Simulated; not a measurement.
# IrLa2In8, r2SCAN: a self-consistent calculation at fixed positions

Program: an electronic-structure code (development build), plane waves with its own PAW datasets. The cell is strained, with displaced atoms. It was generated, and needn't be a real material.

## Input

Lengths are in Å, energies in eV and positions fractional. Keys for the starting density, mixing and convergence are left out.

```yaml
crystal:
  lattice:
    - [4.4811, 0.037488, 0.131646]
    - [0.037488, 4.745588, 0.047186]
    - [0.344418, 0.12345, 11.822125]
  atoms:
    - { symbol: Ir, position: [0.006867, 0.020366, 0.517808] }
    - { symbol: La, position: [0.985051, 0.012743, 0.804666] }
    - { symbol: La, position: [0.973512, 0.985524, 0.197066] }
    - { symbol: In, position: [0.493505, 0.013299, 0.011322] }
    - { symbol: In, position: [0.030445, 0.477291, 0.003723] }
    - { symbol: In, position: [0.990831, 0.543495, 0.626433] }
    - { symbol: In, position: [0.492655, 0.991284, 0.608845] }
    - { symbol: In, position: [0.994325, 0.533209, 0.380026] }
    - { symbol: In, position: [0.51634, 0.043659, 0.367056] }
    - { symbol: In, position: [0.470879, 0.511279, 0.796618] }
    - { symbol: In, position: [0.497699, 0.539848, 0.198717] }
kpoints:
  mp_grid: { grid: [4, 4, 2], shift: [0.5, 0.5, 0.0] }
magnetization:
  spin_polarized: false
scf:
  occupations: { method: gaussian, width: 0.0973 }
  lower_state_search: "off"
hamiltonian:
  pseudopotentials: { kind: paw }
  xc: r2scan
basis:
  ecutwfc: 500
```

## Result

- Free energy: -69376.3114 eV per cell, -6306.9374 eV per atom (its zero depends on the PAW datasets)
- Energy extrapolated to zero smearing: -69376.2930 eV per cell
- Valence electrons: 143
- k-points at the start of the run: 16
- Spin: not polarised

Electrons near each atom are the smooth valence density's integral over a sphere (radii in Å: Ir 1.40, La 1.40, In 1.40). The spheres may overlap, only waves up to 11 Å⁻¹ are summed, and the values aren't ionic charges.

| Atom | Electrons |
|---|---|
| Ir 1 | 16.23 |
| La 2 | 8.34 |
| La 3 | 8.45 |
| In 4 | 11.53 |
| In 5 | 11.51 |
| In 6 | 11.69 |
| In 7 | 11.82 |
| In 8 | 11.56 |
| In 9 | 11.65 |
| In 10 | 11.57 |
| In 11 | 11.59 |

Long-wave Fourier components of the smooth valence density, as its integral over the cell times exp(-iG·r), in electrons:

| h k l | d, Å | Re | Im |
|---|---|---|---|
| 0 0 1 | 11.805 | -12.9 | -0.26 |
| 0 0 2 | 5.903 | 7.08 | -5.62 |
| 0 1 0 | 4.744 | 8.01 | 1.94 |
| 1 0 0 | 4.475 | 6.91 | -1.57 |
| 0 1 1 | 4.433 | -14.8 | -1.89 |
| 0 1 -1 | 4.372 | -14.8 | -1.11 |
| 1 0 1 | 4.268 | -11.7 | 0.68 |
| 1 0 -1 | 4.106 | -17.2 | -5.81 |
| 0 0 3 | 3.935 | 6.07 | 2.97 |
| 0 1 2 | 3.734 | 22.5 | -8.95 |
| 1 0 2 | 3.670 | 16.8 | -3.70 |
| 0 1 -2 | 3.663 | 13.4 | -1.98 |
| 1 0 -2 | 3.470 | 17.0 | -0.96 |
| 1 1 0 | 3.281 | -12.3 | 4.50 |

This state isn't known to be the ground state.
